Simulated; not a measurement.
# Nd4Au4, a composed functional: a self-consistent calculation at fixed positions

Program: an electronic-structure code (development build), plane waves with its own PAW datasets. The cell is strained, with displaced atoms. It was generated, and needn't be a real material.

## Input

Lengths are in Å, energies in eV and positions fractional. Keys for the starting density, mixing and convergence are left out.

```yaml
crystal:
  lattice:
    - [3.749616, -0.026219, -3.686234]
    - [0.037453, 7.375462, 0.08989]
    - [3.760384, 0.063672, 3.697002]
  atoms:
    - { symbol: Nd, position: [0.055986, 0.251161, 0.503064] }
    - { symbol: Nd, position: [0.053969, 0.777017, 0.548082] }
    - { symbol: Nd, position: [0.494985, 0.251286, 0.999315] }
    - { symbol: Nd, position: [0.466192, 0.733119, 0.962398] }
    - { symbol: Au, position: [0.016288, 0.059716, 0.920271] }
    - { symbol: Au, position: [0.04835, 0.509658, 0.969404] }
    - { symbol: Au, position: [0.460497, 0.987734, 0.410993] }
    - { symbol: Au, position: [0.58971, 0.472966, 0.511035] }
kpoints:
  mp_grid: { grid: [4, 3, 4], shift: [0.5, 0.0, 0.0] }
magnetization:
  spin_polarized: false
scf:
  occupations: { method: gaussian, width: 0.0865 }
  lower_state_search: "off"
hamiltonian:
  pseudopotentials: { kind: paw }
  xc:
    exchange: { pbe: { weight: 1.0, kappa: 1.255, mu: 0.1713 } }
    correlation: pbesol
basis:
  ecutwfc: 420
```

## Result

- Free energy: -81548.3412 eV per cell, -10193.5426 eV per atom (its zero depends on the PAW datasets)
- Energy extrapolated to zero smearing: -81548.1366 eV per cell
- Valence electrons: 132
- k-points at the start of the run: 24
- Spin: not polarised

Electrons near each atom are the smooth valence density's integral over a sphere (radii in Å: Nd 1.40, Au 1.40). The spheres may overlap, only waves up to 11 Å⁻¹ are summed, and the values aren't ionic charges.

| Atom | Electrons |
|---|---|
| Nd 1 | 11.67 |
| Nd 2 | 11.64 |
| Nd 3 | 11.59 |
| Nd 4 | 11.59 |
| Au 5 | 17.99 |
| Au 6 | 17.92 |
| Au 7 | 17.94 |
| Au 8 | 17.85 |

Long-wave Fourier components of the smooth valence density, as its integral over the cell times exp(-iG·r), in electrons:

| h k l | d, Å | Re | Im |
|---|---|---|---|
| 0 1 0 | 7.373 | -0.41 | -7.20 |
| 0 0 1 | 5.271 | 0.38 | 9.33 |
| 1 0 0 | 5.257 | 1.14 | -11.6 |
| 0 1 1 | 4.339 | -4.36 | -6.97 |
| 1 -1 0 | 4.302 | -2.80 | -5.40 |
| 1 1 0 | 4.260 | 2.94 | -12.1 |
| 0 1 -1 | 4.240 | -1.38 | 2.72 |
| 1 0 1 | 3.755 | 17.1 | 9.77 |
| 1 0 -1 | 3.691 | 16.2 | -22.2 |
| 0 2 0 | 3.687 | 18.0 | -3.09 |
| 1 1 1 | 3.360 | -2.15 | 21.3 |
| 1 -1 -1 | 3.333 | 0.49 | 5.83 |
| 1 -1 1 | 3.333 | -4.47 | 26.6 |
| 1 1 -1 | 3.269 | -1.99 | -2.90 |

This state isn't known to be the ground state.
